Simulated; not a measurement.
# H2Co2Zr2, a composed functional: a self-consistent calculation at fixed positions

Program: an electronic-structure code (development build), plane waves with its own PAW datasets. The cell is a known structure type with other elements put in, then strained and with its atoms displaced. It was generated, and needn't be a real material.

## Input

Lengths are in Å, energies in eV and positions fractional. Keys for the starting density, mixing and convergence are left out.

```yaml
crystal:
  lattice:
    - [3.482343, -0.008102, 0.015904]
    - [1.753579, -5.284928, -0.068287]
    - [-0.019192, -0.060072, -4.092554]
  atoms:
    - { symbol: H, position: [0.227303, 0.577188, 0.747958] }
    - { symbol: H, position: [0.778256, 0.420224, 0.256025] }
    - { symbol: Co, position: [0.572535, 0.868477, 0.750577], spin: 3.0 }
    - { symbol: Co, position: [0.439349, 0.139383, 0.250893], spin: 3.0 }
    - { symbol: Zr, position: [0.861444, 0.269723, 0.757436] }
    - { symbol: Zr, position: [0.157896, 0.71325, 0.264077] }
kpoints:
  mp_grid: { grid: [5, 4, 5], shift: [0, 0, 0] }
magnetization:
  spin_polarized: true
scf:
  occupations: { method: fermi_dirac }
hamiltonian:
  pseudopotentials: { kind: paw }
  xc:
    exchange: pbe
    correlation: pbe
    exx: [{ coeff: 0.16, omega: 1.191 }, { coeff: 0.122 }]
basis:
  ecutwfc: 420
```

## Result

- Free energy: -18653.1269 eV per cell, -3108.8545 eV per atom (its zero depends on the PAW datasets)
- Energy extrapolated to zero smearing: -18653.0989 eV per cell
- Valence electrons: 60
- k-points at the start of the run: 51
- Spin: collinear
- Total spin moment of the cell: about 2.3 μB

Electrons near each atom are the smooth valence density's integral over a sphere (radii in Å: H 0.66, Co 1.39, Zr 1.40). The spheres may overlap, only waves up to 11 Å⁻¹ are summed, and the values aren't ionic charges. The spin moments are the program's own, from other spheres that don't overlap.

| Atom | Electrons | Spin moment, μB |
|---|---|---|
| H 1 | 0.65 | 0.01 |
| H 2 | 0.64 | 0.00 |
| Co 3 | 16.72 | 1.55 |
| Co 4 | 16.73 | 1.52 |
| Zr 5 | 9.99 | -0.14 |
| Zr 6 | 9.95 | -0.11 |

Long-wave Fourier components of the smooth valence density, as its integral over the cell times exp(-iG·r), in electrons:

| h k l | d, Å | Re | Im |
|---|---|---|---|
| 0 1 0 | 5.279 | 15.4 | -0.68 |
| 0 0 1 | 4.091 | -0.42 | 0.03 |
| 1 1 0 | 3.312 | -14.5 | 1.44 |
| 1 0 0 | 3.302 | -16.1 | 0.41 |
| 0 1 1 | 3.280 | -7.54 | 0.39 |
| 0 1 -1 | 3.189 | 7.89 | -1.89 |
| 0 2 0 | 2.640 | -11.7 | -0.84 |
| 1 0 -1 | 2.592 | 15.9 | -0.26 |
| 1 1 1 | 2.574 | 15.3 | -1.13 |
| 1 1 -1 | 2.574 | -15.6 | 0.12 |
| 1 0 1 | 2.547 | -15.7 | 1.35 |
| 1 2 0 | 2.481 | -14.8 | 0.21 |
| 1 -1 0 | 2.469 | -15.3 | 1.02 |
| 0 2 1 | 2.248 | -22.5 | 1.03 |

This state isn't known to be the ground state.
